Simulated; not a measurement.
# Sb6WSr2Ni, a composed functional: a self-consistent calculation at fixed positions

Program: an electronic-structure code (development build), plane waves with its own PAW datasets. The cell is a known structure type with other elements put in, at an estimated volume. It was generated, and needn't be a real material.

## Input

Lengths are in Å, energies in eV and positions fractional. Keys for the starting density, mixing and convergence are left out.

```yaml
crystal:
  lattice:
    - [0.0, 7.082176, 0.0]
    - [7.082176, 0.0, 0.0]
    - [3.541088, 3.541088, -5.042375]
  atoms:
    - { symbol: Sb, position: [0.227, 0.289, 0.0] }
    - { symbol: Sb, position: [0.289, 0.773, 0.0] }
    - { symbol: Sb, position: [0.773, 0.711, 0.0] }
    - { symbol: Sb, position: [0.711, 0.227, 0.0] }
    - { symbol: Sb, position: [0.255, 0.255, 0.49] }
    - { symbol: Sb, position: [0.745, 0.745, 0.51] }
    - { symbol: W, position: [0.5, 0.5, 0.0] }
    - { symbol: Sr, position: [0.75, 0.25, 0.5] }
    - { symbol: Sr, position: [0.25, 0.75, 0.5] }
    - { symbol: Ni, position: [0.0, 0.0, 0.0] }
kpoints:
  mp_grid: { grid: [2, 2, 2], shift: [0, 0, 0] }
magnetization:
  spin_polarized: false
scf:
  occupations: { method: fermi_dirac }
hamiltonian:
  pseudopotentials: { kind: paw }
  xc:
    exchange: pbe
    correlation: pbe
    exx: { coeff: 0.286, omega: 0.247 }
basis:
  ecutwfc: 420
```

## Result

The hybrid ran on the mesh above. Its free energy and density were then corrected to a 3×3×4 mesh, by adding the change that a PBE run showed between the two meshes.

- Free energy: -62251.1894 eV per cell, -6225.1189 eV per atom (its zero depends on the PAW datasets)
- Valence electrons: 142
- k-points at the start of the run: 4
- Spin: not polarised

Electrons near each atom are the smooth valence density's integral over a sphere (radii in Å: Sb 1.40, W 1.40, Sr 1.40, Ni 1.38). The spheres may overlap, only waves up to 11 Å⁻¹ are summed, and the values aren't ionic charges.

| Atom | Electrons |
|---|---|
| Sb 1 | 13.27 |
| Sb 2 | 13.28 |
| Sb 3 | 13.27 |
| Sb 4 | 13.28 |
| Sb 5 | 13.26 |
| Sb 6 | 13.26 |
| W 7 | 13.31 |
| Sr 8 | 8.02 |
| Sr 9 | 8.02 |
| Ni 10 | 17.82 |

Long-wave Fourier components of the smooth valence density, as its integral over the cell times exp(-iG·r), in electrons:

| h k l | d, Å | Re | Im |
|---|---|---|---|
| 0 1 0 | 5.796 | 1.67 | 0.00 |
| 0 1 1 | 5.796 | 1.66 | 0.00 |
| 1 0 0 | 5.796 | 1.66 | 0.00 |
| 1 0 1 | 5.796 | 1.66 | 0.00 |
| 0 0 1 | 5.042 | 37.2 | 0.00 |
| 1 1 1 | 5.008 | 35.4 | 0.00 |
| 1 -1 0 | 5.008 | 35.4 | 0.00 |
| 1 1 0 | 3.553 | 12.8 | 0.00 |
| 1 1 2 | 3.553 | 12.8 | 0.00 |
| 1 -1 1 | 3.553 | 12.8 | 0.00 |
| 1 -1 -1 | 3.553 | 12.8 | 0.00 |
| 0 2 1 | 3.541 | 17.4 | 0.00 |
| 2 0 1 | 3.541 | 17.4 | 0.00 |
| 0 1 2 | 3.037 | 6.15 | 0.00 |

This state isn't known to be the ground state.
